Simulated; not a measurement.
# Ba2Ir2F8, PBE: a self-consistent calculation at fixed positions

Program: an electronic-structure code (development build), plane waves with its own PAW datasets. The cell is a known structure type with other elements put in, then strained and with its atoms displaced. It was generated, and needn't be a real material.

## Input

Lengths are in Å, energies in eV and positions fractional. Keys for the starting density, mixing and convergence are left out.

```yaml
crystal:
  lattice:
    - [4.3202, 0.015577, -0.019256]
    - [2.13303, -7.198532, -0.194784]
    - [0.026782, -0.148192, -5.830671]
  atoms:
    - { symbol: Ba, position: [0.134365, 0.728726, 0.02099] }
    - { symbol: Ba, position: [0.814355, 0.301201, 0.518594] }
    - { symbol: Ir, position: [0.586923, 0.808445, 0.508596] }
    - { symbol: Ir, position: [0.43106, 0.162061, 0.97044] }
    - { symbol: F, position: [0.339, 0.391396, 0.783903] }
    - { symbol: F, position: [0.74234, 0.575049, 0.302377] }
    - { symbol: F, position: [0.356627, 0.346275, 0.260443] }
    - { symbol: F, position: [0.665281, 0.692813, 0.775387] }
    - { symbol: F, position: [0.554114, 0.941747, 0.159362] }
    - { symbol: F, position: [0.430069, 0.079946, 0.668949] }
    - { symbol: F, position: [0.902488, 0.140824, 0.996446] }
    - { symbol: F, position: [0.115332, 0.829009, 0.471191] }
kpoints:
  mp_grid: { grid: [4, 3, 3], shift: [0.5, 0.0, 0.5] }
magnetization:
  spin_polarized: false
scf:
  occupations: { method: fermi_dirac }
  lower_state_search: "off"
hamiltonian:
  pseudopotentials: { kind: paw }
  xc: pbe
basis:
  ecutwfc: 420
```

## Result

- Free energy: -42236.7233 eV per cell, -3519.7269 eV per atom (its zero depends on the PAW datasets)
- Energy extrapolated to zero smearing: -42236.6540 eV per cell
- Valence electrons: 110
- k-points at the start of the run: 18
- Spin: not polarised

Electrons near each atom are the smooth valence density's integral over a sphere (radii in Å: Ba 1.40, Ir 1.40, F 0.96). The spheres may overlap, only waves up to 11 Å⁻¹ are summed, and the values aren't ionic charges.

| Atom | Electrons |
|---|---|
| Ba 1 | 7.34 |
| Ba 2 | 7.43 |
| Ir 3 | 16.55 |
| Ir 4 | 16.57 |
| F 5 | 6.78 |
| F 6 | 6.74 |
| F 7 | 6.70 |
| F 8 | 6.93 |
| F 9 | 6.81 |
| F 10 | 6.79 |
| F 11 | 6.72 |
| F 12 | 6.72 |

Long-wave Fourier components of the smooth valence density, as its integral over the cell times exp(-iG·r), in electrons:

| h k l | d, Å | Re | Im |
|---|---|---|---|
| 0 1 0 | 7.199 | 12.1 | 0.96 |
| 0 0 1 | 5.825 | 0.01 | 2.55 |
| 0 1 1 | 4.646 | 9.57 | -17.4 |
| 0 1 -1 | 4.419 | 1.25 | -22.9 |
| 1 0 0 | 4.147 | -28.6 | 2.49 |
| 1 1 0 | 4.129 | -22.3 | 2.07 |
| 0 2 0 | 3.600 | -20.6 | -0.17 |
| 1 1 1 | 3.407 | -1.37 | 13.2 |
| 1 0 -1 | 3.387 | -3.45 | -4.49 |
| 1 0 1 | 3.369 | 3.51 | -14.9 |
| 1 1 -1 | 3.332 | 0.09 | 19.8 |
| 1 -1 0 | 3.223 | 4.56 | -5.09 |
| 1 2 0 | 3.199 | 9.11 | -2.01 |
| 0 2 1 | 3.135 | 12.3 | -29.1 |

This state isn't known to be the ground state.
